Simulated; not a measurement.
# As8Pr4Ag4, a composed functional: a self-consistent calculation at fixed positions

Program: an electronic-structure code (development build), plane waves with its own PAW datasets. The cell is strained, with displaced atoms. It was generated, and needn't be a real material.

## Input

Lengths are in Å, energies in eV and positions fractional. Keys for the starting density, mixing and convergence are left out.

```yaml
crystal:
  lattice:
    - [21.075079, -0.053133, -0.032306]
    - [-0.010127, 4.00797, -0.007991]
    - [-0.006252, -0.008114, 4.070038]
  atoms:
    - { symbol: As, position: [0.999998, 0.249508, 0.214063] }
    - { symbol: As, position: [0.509727, 0.716778, 0.708783] }
    - { symbol: As, position: [0.492408, 0.293094, 0.309525] }
    - { symbol: As, position: [0.001341, 0.741962, 0.847278] }
    - { symbol: Pr, position: [0.110008, 0.262564, 0.714016] }
    - { symbol: Pr, position: [0.391202, 0.739312, 0.237273] }
    - { symbol: Pr, position: [0.61834, 0.198792, 0.759495] }
    - { symbol: Pr, position: [0.886231, 0.724742, 0.275527] }
    - { symbol: Ag, position: [0.249688, 0.21451, 0.268873] }
    - { symbol: Ag, position: [0.250957, 0.764966, 0.686922] }
    - { symbol: Ag, position: [0.744014, 0.231027, 0.28612] }
    - { symbol: Ag, position: [0.751547, 0.757833, 0.786758] }
    - { symbol: As, position: [0.33071, 0.284985, 0.704554] }
    - { symbol: As, position: [0.164696, 0.733137, 0.214963] }
    - { symbol: As, position: [0.833595, 0.269385, 0.761493] }
    - { symbol: As, position: [0.658134, 0.794567, 0.288881] }
kpoints:
  mp_grid: { grid: [1, 5, 5], shift: [0.5, 0.5, 0.5] }
magnetization:
  spin_polarized: false
scf:
  occupations: { method: gaussian, width: 0.0166 }
  lower_state_search: "off"
hamiltonian:
  pseudopotentials: { kind: paw }
  xc:
    exchange: { pbe: { weight: 1.0, kappa: 1.224, mu: 0.1499 } }
    correlation: lyp
basis:
  ecutwfc: 420
```

## Result

- Free energy: -96154.3235 eV per cell, -6009.6452 eV per atom (its zero depends on the PAW datasets)
- Energy extrapolated to zero smearing: -96154.3158 eV per cell
- Valence electrons: 248
- k-points at the start of the run: 13
- Spin: not polarised

Electrons near each atom are the smooth valence density's integral over a sphere (radii in Å: As 1.40, Pr 1.40, Ag 1.40). The spheres may overlap, only waves up to 11 Å⁻¹ are summed, and the values aren't ionic charges.

| Atom | Electrons |
|---|---|
| As 1 | 14.14 |
| As 2 | 14.10 |
| As 3 | 14.13 |
| As 4 | 14.14 |
| Pr 5 | 10.44 |
| Pr 6 | 10.45 |
| Pr 7 | 10.52 |
| Pr 8 | 10.44 |
| Ag 9 | 18.31 |
| Ag 10 | 18.30 |
| Ag 11 | 18.21 |
| Ag 12 | 18.19 |
| As 13 | 14.26 |
| As 14 | 14.18 |
| As 15 | 14.20 |
| As 16 | 14.29 |

Long-wave Fourier components of the smooth valence density, as its integral over the cell times exp(-iG·r), in electrons:

| h k l | d, Å | Re | Im |
|---|---|---|---|
| 1 0 0 | 21.075 | -0.66 | 0.41 |
| 2 0 0 | 10.537 | -35.7 | -2.72 |
| 3 0 0 | 7.025 | 2.41 | 1.33 |
| 4 0 0 | 5.269 | 52.3 | -0.54 |
| 5 0 0 | 4.215 | -0.61 | -4.62 |
| 0 0 1 | 4.070 | -10.2 | -2.45 |
| 0 1 0 | 4.008 | -0.86 | 0.69 |
| 1 0 -1 | 3.998 | 21.8 | 7.37 |
| 1 0 1 | 3.994 | 15.6 | 6.25 |
| 1 -1 0 | 3.941 | 0.61 | 5.05 |
| 1 1 0 | 3.934 | -0.11 | 3.41 |
| 2 0 -1 | 3.801 | 19.9 | 1.63 |
| 2 0 1 | 3.793 | 0.54 | -3.63 |
| 2 -1 0 | 3.752 | -24.1 | -10.6 |

This state isn't known to be the ground state.
